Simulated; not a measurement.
# ErV2O8K3, r2SCAN +U: a self-consistent calculation at fixed positions

Program: an electronic-structure code (development build), plane waves with its own PAW datasets. The cell is strained, with displaced atoms. It was generated, and needn't be a real material.

## Input

Lengths are in Å, energies in eV and positions fractional. Keys for the starting density, mixing and convergence are left out.

```yaml
crystal:
  lattice:
    - [5.98143363, 0.03915575, 0.06401891]
    - [-2.95680691, 5.18657209, -0.02508598]
    - [0.08278645, 0.01033818, 7.64880446]
  symmetry: { detect: false, time_reversal: true }
  atoms:
    - { symbol: Er, position: [0.99847225, 0.98287409, 0.49400825] }
    - { symbol: V, position: [0.65379089, 0.33406058, 0.74560452] }
    - { symbol: V, position: [0.33197064, 0.66433724, 0.25140462] }
    - { symbol: O, position: [0.66574364, 0.3375188, 0.9529323] }
    - { symbol: O, position: [0.32427487, 0.67463239, 0.0430686] }
    - { symbol: O, position: [0.34561376, 0.16421599, 0.66968885] }
    - { symbol: O, position: [0.81234926, 0.16684748, 0.67689187] }
    - { symbol: O, position: [0.82246511, 0.65179467, 0.67969415] }
    - { symbol: O, position: [0.16587596, 0.35761509, 0.3295578] }
    - { symbol: O, position: [0.16907861, 0.82060605, 0.33256186] }
    - { symbol: O, position: [0.64244033, 0.82249747, 0.32384208] }
    - { symbol: K, position: [0.67680161, 0.3429931, 0.28417312] }
    - { symbol: K, position: [0.33169474, 0.66980017, 0.69542447] }
    - { symbol: K, position: [0.99499875, 0.98996047, 0.00883401] }
kpoints:
  mp_grid: { grid: [4, 4, 3], shift: [0.0, 0.5, 0.5] }
magnetization:
  spin_polarized: false
scf:
  occupations: { method: fermi_dirac }
hamiltonian:
  pseudopotentials: { kind: paw }
  xc: r2scan
  hubbard:
    projectors: all-electron-ortho-atomic
    sites:
      - { species: Er, l: f, u_eff: 5.09 }
      - { species: V, l: d, u_eff: 4.35 }
basis:
  ecutwfc: 500
```

## Result

- Free energy: -27112.2634 eV per cell, -1936.5902 eV per atom (its zero depends on the PAW datasets)
- Energy extrapolated to zero smearing: -27112.1946 eV per cell
- Valence electrons: 123
- k-points at the start of the run: 24
- Spin: not polarised

Electrons near each atom are the smooth valence density's integral over a sphere (radii in Å: Er 1.40, V 1.40, O 0.95, K 1.40). The spheres may overlap, only waves up to 11 Å⁻¹ are summed, and the values aren't ionic charges.

| Atom | Electrons |
|---|---|
| Er 1 | 20.02 |
| V 2 | 15.05 |
| V 3 | 15.10 |
| O 4 | 5.82 |
| O 5 | 5.80 |
| O 6 | 5.76 |
| O 7 | 5.72 |
| O 8 | 5.77 |
| O 9 | 5.77 |
| O 10 | 5.80 |
| O 11 | 5.77 |
| K 12 | 7.85 |
| K 13 | 7.84 |
| K 14 | 7.79 |

Eigenvalues of the Hubbard occupation matrices (for one spin):

- Er 1 4f: 0.02 0.57 1.00 1.00 1.00 1.00 1.00
- V 2 3d: 0.27 0.28 0.34 0.34 0.38
- V 3 3d: 0.27 0.28 0.34 0.35 0.38

Long-wave Fourier components of the smooth valence density, as its integral over the cell times exp(-iG·r), in electrons:

| h k l | d, Å | Re | Im |
|---|---|---|---|
| 0 0 1 | 7.647 | -22.0 | -1.07 |
| 1 0 0 | 5.215 | 5.75 | 0.15 |
| 0 1 0 | 5.206 | 5.59 | 3.50 |
| 1 -1 0 | 5.157 | 5.11 | -2.73 |
| 1 0 1 | 4.349 | -33.2 | -1.50 |
| 1 -1 1 | 4.310 | 3.67 | 0.80 |
| 0 1 1 | 4.308 | 2.65 | -1.64 |
| 0 1 -1 | 4.298 | -33.7 | -2.27 |
| 1 0 -1 | 4.269 | 2.30 | 3.33 |
| 1 -1 -1 | 4.242 | -34.2 | 0.63 |
| 0 0 2 | 3.824 | -15.5 | -0.43 |
| 1 0 2 | 3.113 | 26.0 | 0.58 |
| 1 -1 2 | 3.097 | 27.1 | -0.14 |
| 0 1 2 | 3.085 | 27.9 | 2.02 |

This state isn't known to be the ground state.
